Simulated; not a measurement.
# As2Mn2O7, r2SCAN: a self-consistent calculation at fixed positions

Program: an electronic-structure code (development build), plane waves with its own PAW datasets. The cell is strained, with displaced atoms. It was generated, and needn't be a real material.

## Input

Lengths are in Å, energies in eV and positions fractional. Keys for the starting density, mixing and convergence are left out.

```yaml
crystal:
  lattice:
    - [3.40641, 4.418062, 0.008446]
    - [3.400179, -4.413262, 0.005185]
    - [1.057358, -0.000992, -4.715644]
  atoms:
    - { symbol: As, position: [0.765384, 0.75005, 0.394136] }
    - { symbol: As, position: [0.219846, 0.232983, 0.603306] }
    - { symbol: Mn, position: [0.691508, 0.350634, 0.995844] }
    - { symbol: Mn, position: [0.297946, 0.686982, 0.983015] }
    - { symbol: O, position: [0.588962, 0.585941, 0.730846] }
    - { symbol: O, position: [0.391392, 0.381287, 0.308072] }
    - { symbol: O, position: [0.977713, 0.007935, 0.523005] }
    - { symbol: O, position: [0.604193, 0.92915, 0.184342] }
    - { symbol: O, position: [0.050466, 0.357057, 0.816575] }
    - { symbol: O, position: [0.380676, 0.043386, 0.791794] }
    - { symbol: O, position: [0.944638, 0.614638, 0.211509] }
kpoints:
  mp_grid: { grid: [4, 4, 4], shift: [0.5, 0.0, 0.0] }
magnetization:
  spin_polarized: false
scf:
  occupations: { method: gaussian, width: 0.2236 }
  lower_state_search: "off"
hamiltonian:
  pseudopotentials: { kind: paw }
  xc: r2scan
basis:
  ecutwfc: 500
```

## Result

- Free energy: -21507.9392 eV per cell, -1955.2672 eV per atom (its zero depends on the PAW datasets)
- Energy extrapolated to zero smearing: -21507.7715 eV per cell
- Valence electrons: 102
- k-points at the start of the run: 32
- Spin: not polarised

Electrons near each atom are the smooth valence density's integral over a sphere (radii in Å: As 1.40, Mn 1.40, O 0.95). The spheres may overlap, only waves up to 11 Å⁻¹ are summed, and the values aren't ionic charges.

| Atom | Electrons |
|---|---|
| As 1 | 15.84 |
| As 2 | 16.86 |
| Mn 3 | 14.28 |
| Mn 4 | 14.25 |
| O 5 | 5.76 |
| O 6 | 5.90 |
| O 7 | 5.86 |
| O 8 | 5.63 |
| O 9 | 5.84 |
| O 10 | 5.70 |
| O 11 | 5.85 |

Long-wave Fourier components of the smooth valence density, as its integral over the cell times exp(-iG·r), in electrons:

| h k l | d, Å | Re | Im |
|---|---|---|---|
| 1 0 0 | 5.314 | -6.41 | -0.14 |
| 0 1 0 | 5.306 | -11.7 | 0.60 |
| 0 0 1 | 4.718 | 4.94 | 2.59 |
| 1 -1 0 | 4.416 | 13.7 | -1.48 |
| 1 0 1 | 3.876 | 5.23 | 0.24 |
| 0 1 1 | 3.875 | 2.52 | 3.57 |
| 1 1 0 | 3.322 | -8.52 | -5.05 |
| 1 0 -1 | 3.259 | -28.0 | -0.13 |
| 0 1 -1 | 3.256 | -29.2 | 0.87 |
| 1 -1 -1 | 3.225 | -37.1 | -1.44 |
| 1 -1 1 | 3.223 | -41.6 | -1.39 |
| 1 1 1 | 3.045 | 42.3 | 2.11 |
| 2 -1 0 | 2.693 | 16.4 | 4.74 |
| 1 -2 0 | 2.690 | 10.9 | 7.71 |

This state isn't known to be the ground state.
